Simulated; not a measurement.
# Lu2N6C3, r2SCAN: a self-consistent calculation at fixed positions

Program: an electronic-structure code (development build), plane waves with its own PAW datasets. The cell matches entry 4332821 of the Crystallography Open Database, at 0.970 times its volume per atom.

## Input

Lengths are in Å, energies in eV and positions fractional. Keys for the starting density, mixing and convergence are left out.

```yaml
crystal:
  lattice:
    - [3.10480333, 1.79256215, 4.84406137]
    - [-3.10480333, 1.79256215, 4.84406137]
    - [0.0, -3.5851144, 4.84406137]
  atoms:
    - { symbol: Lu, position: [0.1716, 0.1716, 0.1716] }
    - { symbol: Lu, position: [0.8284, 0.8284, 0.8284] }
    - { symbol: "N", position: [0.8193, 0.4075, 0.0093] }
    - { symbol: "N", position: [0.0093, 0.8193, 0.4075] }
    - { symbol: "N", position: [0.4075, 0.0093, 0.8193] }
    - { symbol: "N", position: [0.9907, 0.5925, 0.1807] }
    - { symbol: "N", position: [0.5925, 0.1807, 0.9907] }
    - { symbol: "N", position: [0.1807, 0.9907, 0.5925] }
    - { symbol: C, position: [0.2975, 0.0, 0.7025] }
    - { symbol: C, position: [0.7025, 0.2975, 0.0] }
    - { symbol: C, position: [0.0, 0.7025, 0.2975] }
kpoints:
  mp_grid: { grid: [4, 4, 4], shift: [0.0, 0.0, 0.0] }
magnetization:
  spin_polarized: false
scf:
  occupations: { method: fermi_dirac }
  lower_state_search: "off"
hamiltonian:
  pseudopotentials: { kind: paw }
  xc: r2scan
basis:
  ecutwfc: 500
```

## Result

- Free energy: -32560.4899 eV per cell, -2960.0445 eV per atom (its zero depends on the PAW datasets)
- Energy extrapolated to zero smearing: -32560.4899 eV per cell
- Valence electrons: 92
- k-points at the start of the run: 13
- Spin: not polarised

Electrons near each atom are the smooth valence density's integral over a sphere (radii in Å: Lu 1.40, N 1.02, C 1.06). The spheres may overlap, only waves up to 11 Å⁻¹ are summed, and the values aren't ionic charges.

| Atom | Electrons |
|---|---|
| Lu 1 | 23.04 |
| Lu 2 | 23.04 |
| N 3 | 5.49 |
| N 4 | 5.49 |
| N 5 | 5.49 |
| N 6 | 5.49 |
| N 7 | 5.49 |
| N 8 | 5.49 |
| C 9 | 5.39 |
| C 10 | 5.39 |
| C 11 | 5.39 |

Long-wave Fourier components of the smooth valence density, as the integral over the cell of the density times exp(-iG·r), in electrons:

| h k l | d, Å | Re | Im |
|---|---|---|---|
| 0 1 0 | 5.043 | 26.6 | 0.00 |
| 1 0 0 | 5.043 | 26.6 | 0.00 |
| 0 0 1 | 5.043 | 26.6 | 0.00 |
| 1 1 1 | 4.844 | -30.4 | 0.00 |
| 1 1 0 | 4.323 | -23.3 | 0.00 |
| 0 1 1 | 4.323 | -23.3 | 0.00 |
| 1 0 1 | 4.323 | -23.3 | 0.00 |
| 0 1 -1 | 3.105 | 22.7 | -20.3 |
| 1 0 -1 | 3.105 | 22.7 | 20.3 |
| 1 -1 0 | 3.105 | 22.7 | -20.3 |
| 1 2 1 | 3.010 | -10.1 | 0.00 |
| 2 1 1 | 3.010 | -10.1 | 0.00 |
| 1 1 2 | 3.010 | -10.1 | 0.00 |
| 1 1 -1 | 2.644 | 4.41 | 0.00 |

This state isn't known to be the ground state.
